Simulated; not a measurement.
# Fe2K2S4, r2SCAN: a self-consistent calculation at fixed positions

Program: an electronic-structure code (development build), plane waves with its own PAW datasets. The cell is disordered. It was generated, and needn't be a real material.

## Input

Lengths are in Å, energies in eV and positions fractional. Keys for the starting density, mixing and convergence are left out.

```yaml
crystal:
  lattice:
    - [6.769976, 1.230025, -1.036126]
    - [0.695545, 5.659748, -0.447632]
    - [0.466777, -0.380552, 5.286878]
  atoms:
    - { symbol: Fe, position: [0.739046, 0.375994, 0.183187] }
    - { symbol: Fe, position: [0.379596, 0.249883, 0.189891] }
    - { symbol: K, position: [0.752209, 0.835724, 0.890431] }
    - { symbol: K, position: [0.125806, 0.804629, 0.423128] }
    - { symbol: S, position: [0.548713, 0.828742, 0.370531] }
    - { symbol: S, position: [0.001661, 0.368236, 0.566287] }
    - { symbol: S, position: [0.363358, 0.222629, 0.689876] }
    - { symbol: S, position: [0.072032, 0.138135, 0.938736] }
kpoints:
  mp_grid: { grid: [3, 4, 4], shift: [0.5, 0.5, 0.0] }
magnetization:
  spin_polarized: false
scf:
  occupations: { method: fermi_dirac }
  lower_state_search: "off"
hamiltonian:
  pseudopotentials: { kind: paw }
  xc: r2scan
basis:
  ecutwfc: 500
```

## Result

- Free energy: -15675.1685 eV per cell, -1959.3961 eV per atom (its zero depends on the PAW datasets)
- Energy extrapolated to zero smearing: -15674.9855 eV per cell
- Valence electrons: 74
- k-points at the start of the run: 24
- Spin: not polarised

Electrons near each atom are the smooth valence density's integral over a sphere (radii in Å: Fe 1.40, K 1.40, S 1.32). The spheres may overlap, only waves up to 11 Å⁻¹ are summed, and the values aren't ionic charges.

| Atom | Electrons |
|---|---|
| Fe 1 | 15.05 |
| Fe 2 | 15.06 |
| K 3 | 7.90 |
| K 4 | 7.87 |
| S 5 | 5.17 |
| S 6 | 5.16 |
| S 7 | 5.13 |
| S 8 | 5.17 |

Long-wave Fourier components of the smooth valence density, as its integral over the cell times exp(-iG·r), in electrons:

| h k l | d, Å | Re | Im |
|---|---|---|---|
| 1 0 0 | 6.623 | -4.87 | 2.30 |
| 0 1 0 | 5.407 | -1.03 | -18.6 |
| 0 0 1 | 5.267 | 5.26 | -20.3 |
| 1 1 0 | 4.979 | -7.70 | -1.02 |
| 1 0 -1 | 4.195 | -6.39 | -1.38 |
| 1 0 1 | 4.053 | -2.86 | 20.4 |
| 0 1 -1 | 4.024 | 13.2 | -19.3 |
| 1 1 -1 | 3.896 | -0.89 | 8.45 |
| 1 -1 0 | 3.685 | 5.32 | -16.3 |
| 0 1 1 | 3.564 | -13.3 | -1.91 |
| 1 1 1 | 3.392 | -3.41 | -6.93 |
| 2 0 0 | 3.312 | -9.66 | 3.85 |
| 2 1 0 | 3.295 | 24.2 | -0.69 |
| 1 -1 1 | 3.113 | -7.96 | 3.13 |

This state isn't known to be the ground state.
